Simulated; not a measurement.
# NaCoZr2F10, r2SCAN: a self-consistent calculation at fixed positions

Program: an electronic-structure code (development build), plane waves with its own PAW datasets. The cell is a crystal's, with a point defect. It was generated, and needn't be a real material.

## Input

Lengths are in Å, energies in eV and positions fractional. Keys for the starting density, mixing and convergence are left out.

```yaml
crystal:
  lattice:
    - [4.351304, 3.21534, -0.206473]
    - [4.487271, -3.398734, -0.105265]
    - [3.581822, 0.035287, -7.1539]
  atoms:
    - { symbol: Na, position: [0.98837, 0.981133, 0.022652] }
    - { symbol: Co, position: [0.019864, 0.030629, 0.483937] }
    - { symbol: Zr, position: [0.558869, 0.533117, 0.731741] }
    - { symbol: Zr, position: [0.50855, 0.512766, 0.210418] }
    - { symbol: F, position: [0.487103, 0.532153, 0.460549] }
    - { symbol: F, position: [0.368574, 0.699782, 0.977177] }
    - { symbol: F, position: [0.253203, 0.212833, 0.362993] }
    - { symbol: F, position: [0.727204, 0.806369, 0.633602] }
    - { symbol: F, position: [0.273683, 0.273656, 0.893439] }
    - { symbol: F, position: [0.750982, 0.759837, 0.094464] }
    - { symbol: F, position: [0.20574, 0.866769, 0.675932] }
    - { symbol: F, position: [0.172816, 0.780773, 0.286467] }
    - { symbol: F, position: [0.776309, 0.180008, 0.313005] }
    - { symbol: F, position: [0.817679, 0.223146, 0.662245] }
kpoints:
  mp_grid: { grid: [4, 4, 3], shift: [0.0, 0.5, 0.0] }
magnetization:
  spin_polarized: false
scf:
  occupations: { method: fermi_dirac, width: 0.1015 }
  lower_state_search: "off"
hamiltonian:
  pseudopotentials: { kind: paw }
  xc: r2scan
total_charge: -1
basis:
  ecutwfc: 500
```

## Result

- Free energy: -23113.8673 eV per cell, -1650.9905 eV per atom (its zero depends on the PAW datasets)
- Energy extrapolated to zero smearing: -23113.7498 eV per cell
- Valence electrons: 121
- k-points at the start of the run: 24
- Spin: not polarised

Electrons near each atom are the smooth valence density's integral over a sphere (radii in Å: Na 1.40, Co 1.39, Zr 1.40, F 0.96). The spheres may overlap, only waves up to 11 Å⁻¹ are summed, and the values aren't ionic charges.

| Atom | Electrons |
|---|---|
| Na 1 | 8.82 |
| Co 2 | 17.84 |
| Zr 3 | 10.54 |
| Zr 4 | 10.43 |
| F 5 | 6.80 |
| F 6 | 6.79 |
| F 7 | 6.93 |
| F 8 | 6.89 |
| F 9 | 6.74 |
| F 10 | 6.85 |
| F 11 | 6.75 |
| F 12 | 6.77 |
| F 13 | 6.76 |
| F 14 | 6.81 |

Long-wave Fourier components of the smooth valence density, as its integral over the cell times exp(-iG·r), in electrons:

| h k l | d, Å | Re | Im |
|---|---|---|---|
| 0 0 1 | 7.021 | -14.6 | -3.84 |
| 0 1 0 | 5.162 | 9.34 | 6.62 |
| 1 0 0 | 4.907 | 1.51 | -2.69 |
| 0 1 1 | 4.903 | -12.2 | 10.1 |
| 1 0 1 | 4.833 | -12.8 | -5.54 |
| 1 1 1 | 4.404 | -9.22 | 1.47 |
| 1 1 0 | 3.878 | 44.9 | -9.95 |
| 0 1 -1 | 3.675 | -8.48 | 10.5 |
| 1 1 2 | 3.599 | -2.13 | -3.66 |
| 1 0 -1 | 3.517 | -5.76 | -0.34 |
| 0 0 2 | 3.510 | 4.74 | -2.34 |
| 1 0 2 | 3.437 | 40.7 | -5.95 |
| 0 1 2 | 3.405 | 39.4 | 0.72 |
| 1 -1 0 | 3.304 | 40.3 | 5.71 |

This state isn't known to be the ground state.
